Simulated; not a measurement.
# Hg8, a composed functional: a self-consistent calculation at fixed positions

Program: an electronic-structure code (development build), plane waves with its own PAW datasets. The cell is strained, with displaced atoms. It was generated, and needn't be a real material.

## Input

Lengths are in Å, energies in eV and positions fractional. Keys for the starting density, mixing and convergence are left out.

```yaml
crystal:
  lattice:
    - [5.009964, -2.859107, 0.067808]
    - [1.997023, 5.704066, 0.035138]
    - [1.081445, -1.420863, 5.471229]
  atoms:
    - { symbol: Hg, position: [0.016043, 0.000966, 0.022434] }
    - { symbol: Hg, position: [0.996227, 0.465344, 0.027123] }
    - { symbol: Hg, position: [0.50516, 0.489973, 0.486207] }
    - { symbol: Hg, position: [0.509753, 0.757486, 0.998914] }
    - { symbol: Hg, position: [0.524322, 0.012533, 0.483487] }
    - { symbol: Hg, position: [0.493425, 0.253669, 0.999193] }
    - { symbol: Hg, position: [0.015539, 0.259314, 0.502649] }
    - { symbol: Hg, position: [0.988537, 0.733497, 0.500638] }
kpoints:
  mp_grid: { grid: [2, 2, 2], shift: [0, 0, 0] }
magnetization:
  spin_polarized: false
scf:
  occupations: { method: fermi_dirac, width: 0.0878 }
hamiltonian:
  pseudopotentials: { kind: paw }
  xc:
    exchange: pbe
    correlation: pbe
    exx: { coeff: 0.467, omega: 0.12 }
basis:
  ecutwfc: 420
```

## Result

The hybrid ran on the mesh above. Its free energy and density were then corrected to a 4×3×4 mesh, by adding the change that a PBE run showed between the two meshes.

- Free energy: -110556.7606 eV per cell, -13819.5951 eV per atom (its zero depends on the PAW datasets)
- Valence electrons: 160
- k-points at the start of the run: 8
- Spin: not polarised

Electrons near each atom are the smooth valence density's integral over a sphere (radii in Å: Hg 1.40). The spheres may overlap, only waves up to 11 Å⁻¹ are summed, and the values aren't ionic charges.

| Atom | Electrons |
|---|---|
| Hg 1 | 18.57 |
| Hg 2 | 18.57 |
| Hg 3 | 18.58 |
| Hg 4 | 18.54 |
| Hg 5 | 18.55 |
| Hg 6 | 18.58 |
| Hg 7 | 18.58 |
| Hg 8 | 18.55 |

Long-wave Fourier components of the smooth valence density, as its integral over the cell times exp(-iG·r), in electrons:

| h k l | d, Å | Re | Im |
|---|---|---|---|
| 0 1 0 | 5.902 | -2.02 | -6.42 |
| 0 0 1 | 5.457 | -0.26 | -7.97 |
| 1 0 0 | 5.455 | 0.04 | 1.75 |
| 1 0 1 | 4.531 | -0.50 | -5.21 |
| 1 -1 0 | 4.318 | 1.54 | 1.23 |
| 0 1 -1 | 4.268 | 4.02 | -1.29 |
| 1 -1 1 | 4.038 | 1.44 | 2.51 |
| 0 1 1 | 3.788 | 2.59 | -1.00 |
| 1 1 0 | 3.753 | -5.95 | -1.22 |
| 1 0 -1 | 3.417 | -0.71 | -1.42 |
| 1 1 1 | 3.271 | 2.53 | -7.46 |
| 1 -1 -1 | 2.974 | 1.07 | 0.95 |
| 0 2 0 | 2.951 | -0.99 | 5.28 |
| 1 1 -1 | 2.940 | 2.70 | -7.75 |

This state isn't known to be the ground state.
